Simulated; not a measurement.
# BPd3Yb, a composed functional: a self-consistent calculation at fixed positions

Program: an electronic-structure code (development build), plane waves with its own PAW datasets. The cell is a known structure type with other elements put in, at an estimated volume. It was generated, and needn't be a real material.

## Input

Lengths are in Å, energies in eV and positions fractional. Keys for the starting density, mixing and convergence are left out.

```yaml
crystal:
  lattice:
    - [4.03131936, 0.0, 0.0]
    - [0.0, 4.03131936, 0.0]
    - [0.0, 0.0, 4.03131936]
  atoms:
    - { symbol: B, position: [0.5, 0.5, 0.5] }
    - { symbol: Pd, position: [0.0, 0.5, 0.5] }
    - { symbol: Pd, position: [0.5, 0.0, 0.5] }
    - { symbol: Pd, position: [0.5, 0.5, 0.0] }
    - { symbol: Yb, position: [0.0, 0.0, 0.0] }
kpoints:
  mp_grid: { grid: [5, 5, 5], shift: [0.0, 0.0, 0.0] }
magnetization:
  spin_polarized: false
scf:
  occupations: { method: fermi_dirac }
  lower_state_search: "off"
hamiltonian:
  pseudopotentials: { kind: paw }
  xc: { exchange: { b88: 0.58, slater: 0.42 }, correlation: vwn5 }
basis:
  ecutwfc: 420
```

## Result

- Free energy: -34800.8718 eV per cell, -6960.1744 eV per atom (its zero depends on the PAW datasets)
- Energy extrapolated to zero smearing: -34800.7755 eV per cell
- Valence electrons: 81
- k-points at the start of the run: 10
- Spin: not polarised

Electrons near each atom are the smooth valence density's integral over a sphere (radii in Å: B 1.15, Pd 1.40, Yb 1.40). The spheres may overlap, only waves up to 11 Å⁻¹ are summed, and the values aren't ionic charges.

| Atom | Electrons |
|---|---|
| B 1 | 3.80 |
| Pd 2 | 17.88 |
| Pd 3 | 17.88 |
| Pd 4 | 17.88 |
| Yb 5 | 22.38 |

Long-wave Fourier components of the smooth valence density, as its integral over the cell times exp(-iG·r), in electrons:

| h k l | d, Å | Re | Im |
|---|---|---|---|
| 0 0 1 | 4.031 | 3.10 | 0.00 |
| 0 1 0 | 4.031 | 3.10 | 0.00 |
| 1 0 0 | 4.031 | 3.10 | 0.00 |
| 0 1 1 | 2.851 | 6.05 | 0.00 |
| 0 1 -1 | 2.851 | 6.05 | 0.00 |
| 1 0 1 | 2.851 | 6.05 | 0.00 |
| 1 0 -1 | 2.851 | 6.05 | 0.00 |
| 1 1 0 | 2.851 | 6.05 | 0.00 |
| 1 -1 0 | 2.851 | 6.05 | 0.00 |
| 1 1 1 | 2.328 | 40.1 | 0.00 |
| 1 1 -1 | 2.328 | 40.1 | 0.00 |
| 1 -1 1 | 2.328 | 40.1 | 0.00 |
| 1 -1 -1 | 2.328 | 40.1 | 0.00 |
| 0 0 2 | 2.016 | 34.9 | 0.00 |

This state isn't known to be the ground state.
